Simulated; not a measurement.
# MnO6MoBa2, r2SCAN +U: a self-consistent calculation at fixed positions

Program: an electronic-structure code (development build), plane waves with its own PAW datasets. The cell matches entry 1533568 of the Crystallography Open Database, at 0.986 times its volume per atom.

## Input

Lengths are in Å, energies in eV and positions fractional. Keys for the starting density, mixing and convergence are left out.

```yaml
crystal:
  lattice:
    - [0.0, 4.064109, 4.064109]
    - [4.064109, 0.0, 4.064109]
    - [4.064109, 4.064109, 0.0]
  atoms:
    - { symbol: Mn, position: [0.0, 0.0, 0.0], spin: 1.35 }
    - { symbol: O, position: [0.7357, 0.2643, 0.2643] }
    - { symbol: O, position: [0.2643, 0.7357, 0.2643] }
    - { symbol: O, position: [0.2643, 0.7357, 0.7357] }
    - { symbol: O, position: [0.7357, 0.2643, 0.7357] }
    - { symbol: O, position: [0.2643, 0.2643, 0.7357] }
    - { symbol: O, position: [0.7357, 0.7357, 0.2643] }
    - { symbol: Mo, position: [0.5, 0.5, 0.5], spin: 0.6 }
    - { symbol: Ba, position: [0.25, 0.25, 0.25] }
    - { symbol: Ba, position: [0.75, 0.75, 0.75] }
kpoints:
  mp_grid: { grid: [4, 4, 4], shift: [0.0, 0.0, 0.0] }
magnetization:
  spin_polarized: true
scf:
  occupations: { method: methfessel_paxton, width: 0.0304 }
hamiltonian:
  pseudopotentials: { kind: paw }
  xc: r2scan
  hubbard:
    projectors: atomic
    sites:
      - { species: Mn, l: d, u_eff: 3.85 }
      - { species: Mo, l: d, u_eff: 3.62 }
      - { species: O, l: p, u_eff: 6.96 }
    double_counting: amf
basis:
  ecutwfc: 500
```

## Result

- Free energy: -24224.6553 eV per cell, -2422.4655 eV per atom (its zero depends on the PAW datasets)
- Energy extrapolated to zero smearing: -24224.6553 eV per cell
- Valence electrons: 85
- k-points at the start of the run: 36 (the crystal's symmetry wasn't imposed)
- Spin: collinear
- Total spin moment of the cell: about 1.0 μB

Electrons near each atom are the smooth valence density's integral over a sphere (radii in Å: Mn 1.40, O 0.95, Mo 1.40, Ba 1.40). The spheres may overlap, only waves up to 11 Å⁻¹ are summed, and the values aren't ionic charges. The spin moments are the program's own, from other spheres that don't overlap.

| Atom | Electrons | Spin moment, μB |
|---|---|---|
| Mn 1 | 14.26 | 0.83 |
| O 2 | 5.76 | 0.01 |
| O 3 | 5.76 | 0.01 |
| O 4 | 5.76 | 0.01 |
| O 5 | 5.76 | 0.01 |
| O 6 | 5.76 | 0.01 |
| O 7 | 5.76 | 0.01 |
| Mo 8 | 13.78 | 0.01 |
| Ba 9 | 7.40 | 0.00 |
| Ba 10 | 7.40 | 0.00 |

Long-wave Fourier components of the smooth valence density, as its integral over the cell times exp(-iG·r), in electrons:

| h k l | d, Å | Re | Im |
|---|---|---|---|
| 0 0 1 | 4.693 | -0.80 | 0.00 |
| 0 1 0 | 4.693 | -0.80 | 0.00 |
| 1 0 0 | 4.693 | -0.80 | 0.00 |
| 1 1 1 | 4.693 | -0.79 | 0.00 |
| 0 1 1 | 4.064 | 21.4 | 0.00 |
| 1 0 1 | 4.064 | 21.4 | 0.00 |
| 1 1 0 | 4.064 | 21.4 | 0.00 |
| 0 1 -1 | 2.874 | 14.9 | 0.00 |
| 1 0 -1 | 2.874 | 14.9 | 0.00 |
| 1 1 2 | 2.874 | 14.9 | 0.00 |
| 1 2 1 | 2.874 | 14.9 | 0.00 |
| 1 -1 0 | 2.874 | 14.9 | 0.00 |
| 2 1 1 | 2.874 | 14.9 | 0.00 |
| 0 1 2 | 2.451 | 3.84 | 0.00 |

This state isn't known to be the ground state.
